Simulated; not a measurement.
# CuSc, HSE06: a self-consistent calculation at fixed positions

Program: an electronic-structure code (development build), plane waves with its own PAW datasets. The cell is a known structure type with other elements put in, at an estimated volume. It was generated, and needn't be a real material.

## Input

Lengths are in Å, energies in eV and positions fractional. Keys for the starting density, mixing and convergence are left out.

```yaml
crystal:
  lattice:
    - [3.2223147, 0.0, 0.0]
    - [0.0, 3.2223147, 0.0]
    - [0.0, 0.0, 3.2223147]
  atoms:
    - { symbol: Cu, position: [0.0, 0.0, 0.0] }
    - { symbol: Sc, position: [0.5, 0.5, 0.5] }
kpoints:
  mp_grid: { grid: [4, 4, 4], shift: [0, 0, 0] }
magnetization:
  spin_polarized: false
scf:
  occupations: { method: fermi_dirac, width: 0.0173 }
hamiltonian:
  pseudopotentials: { kind: paw }
  xc: hse06
basis:
  ecutwfc: 420
```

## Result

The hybrid ran on the mesh above. Its free energy and density were then corrected to a 6×6×6 mesh, by adding the change that a PBE run showed between the two meshes.

- Free energy: -8760.5916 eV per cell, -4380.2958 eV per atom (its zero depends on the PAW datasets)
- Valence electrons: 30
- k-points at the start of the run: 10
- Spin: not polarised

Electrons near each atom are the smooth valence density's integral over a sphere (radii in Å: Cu 1.40, Sc 1.40). The spheres may overlap, only waves up to 11 Å⁻¹ are summed, and the values aren't ionic charges.

| Atom | Electrons |
|---|---|
| Cu 1 | 18.65 |
| Sc 2 | 9.49 |

Long-wave Fourier components of the smooth valence density, as its integral over the cell times exp(-iG·r), in electrons:

| h k l | d, Å | Re | Im |
|---|---|---|---|
| 0 0 1 | 3.222 | 8.50 | 0.00 |
| 0 1 0 | 3.222 | 8.50 | 0.00 |
| 1 0 0 | 3.222 | 8.50 | 0.00 |
| 0 1 1 | 2.279 | 17.2 | 0.00 |
| 0 1 -1 | 2.279 | 17.2 | 0.00 |
| 1 0 1 | 2.279 | 17.2 | 0.00 |
| 1 0 -1 | 2.279 | 17.2 | 0.00 |
| 1 1 0 | 2.279 | 17.2 | 0.00 |
| 1 -1 0 | 2.279 | 17.2 | 0.00 |
| 1 1 1 | 1.860 | 6.94 | 0.00 |
| 1 1 -1 | 1.860 | 6.94 | 0.00 |
| 1 -1 1 | 1.860 | 6.94 | 0.00 |
| 1 -1 -1 | 1.860 | 6.94 | 0.00 |
| 0 0 2 | 1.611 | 12.1 | 0.00 |

This state isn't known to be the ground state.
